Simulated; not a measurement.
# Pd4Sr2, PBE: a self-consistent calculation at fixed positions

Program: an electronic-structure code (development build), plane waves with its own PAW datasets. The cell is strained, with displaced atoms. It was generated, and needn't be a real material.

## Input

Lengths are in Å, energies in eV and positions fractional. Keys for the starting density, mixing and convergence are left out.

```yaml
crystal:
  lattice:
    - [0.056897, 3.787271, 3.778218]
    - [3.939981, -0.022214, 3.857329]
    - [3.784949, 3.71135, 0.132818]
  atoms:
    - { symbol: Pd, position: [0.602682, 0.663207, 0.595955] }
    - { symbol: Pd, position: [0.136794, 0.67644, 0.581066] }
    - { symbol: Pd, position: [0.605965, 0.632326, 0.156605] }
    - { symbol: Pd, position: [0.61114, 0.105798, 0.668532] }
    - { symbol: Sr, position: [0.032437, 0.994882, 0.971574] }
    - { symbol: Sr, position: [0.234186, 0.259087, 0.22312] }
kpoints:
  mp_grid: { grid: [4, 4, 4], shift: [0.5, 0.0, 0.0] }
magnetization:
  spin_polarized: false
scf:
  occupations: { method: fermi_dirac }
  lower_state_search: "off"
hamiltonian:
  pseudopotentials: { kind: paw }
  xc: pbe
basis:
  ecutwfc: 420
```

## Result

- Free energy: -34981.5193 eV per cell, -5830.2532 eV per atom (its zero depends on the PAW datasets)
- Energy extrapolated to zero smearing: -34981.4797 eV per cell
- Valence electrons: 92
- k-points at the start of the run: 32
- Spin: not polarised

Electrons near each atom are the smooth valence density's integral over a sphere (radii in Å: Pd 1.40, Sr 1.40). The spheres may overlap, only waves up to 11 Å⁻¹ are summed, and the values aren't ionic charges.

| Atom | Electrons |
|---|---|
| Pd 1 | 17.57 |
| Pd 2 | 17.64 |
| Pd 3 | 17.68 |
| Pd 4 | 17.51 |
| Sr 5 | 8.27 |
| Sr 6 | 8.26 |

Long-wave Fourier components of the smooth valence density, as its integral over the cell times exp(-iG·r), in electrons:

| h k l | d, Å | Re | Im |
|---|---|---|---|
| 0 1 0 | 4.462 | -6.16 | 21.0 |
| 1 1 1 | 4.429 | -19.4 | -9.90 |
| 1 0 0 | 4.342 | -17.6 | 8.18 |
| 0 0 1 | 4.227 | -16.0 | 10.5 |
| 0 1 1 | 3.829 | 3.86 | 0.06 |
| 1 0 1 | 3.759 | 0.34 | -1.11 |
| 1 1 0 | 3.747 | 2.01 | -2.48 |
| 1 2 1 | 2.756 | 7.09 | -4.59 |
| 1 -1 0 | 2.719 | 7.31 | 3.11 |
| 2 1 1 | 2.674 | 8.05 | 0.33 |
| 1 1 2 | 2.647 | 7.60 | 0.88 |
| 0 1 -1 | 2.634 | 5.76 | -17.1 |
| 1 0 -1 | 2.606 | 7.72 | 1.84 |
| 0 2 1 | 2.351 | 18.2 | 14.0 |

This state isn't known to be the ground state.
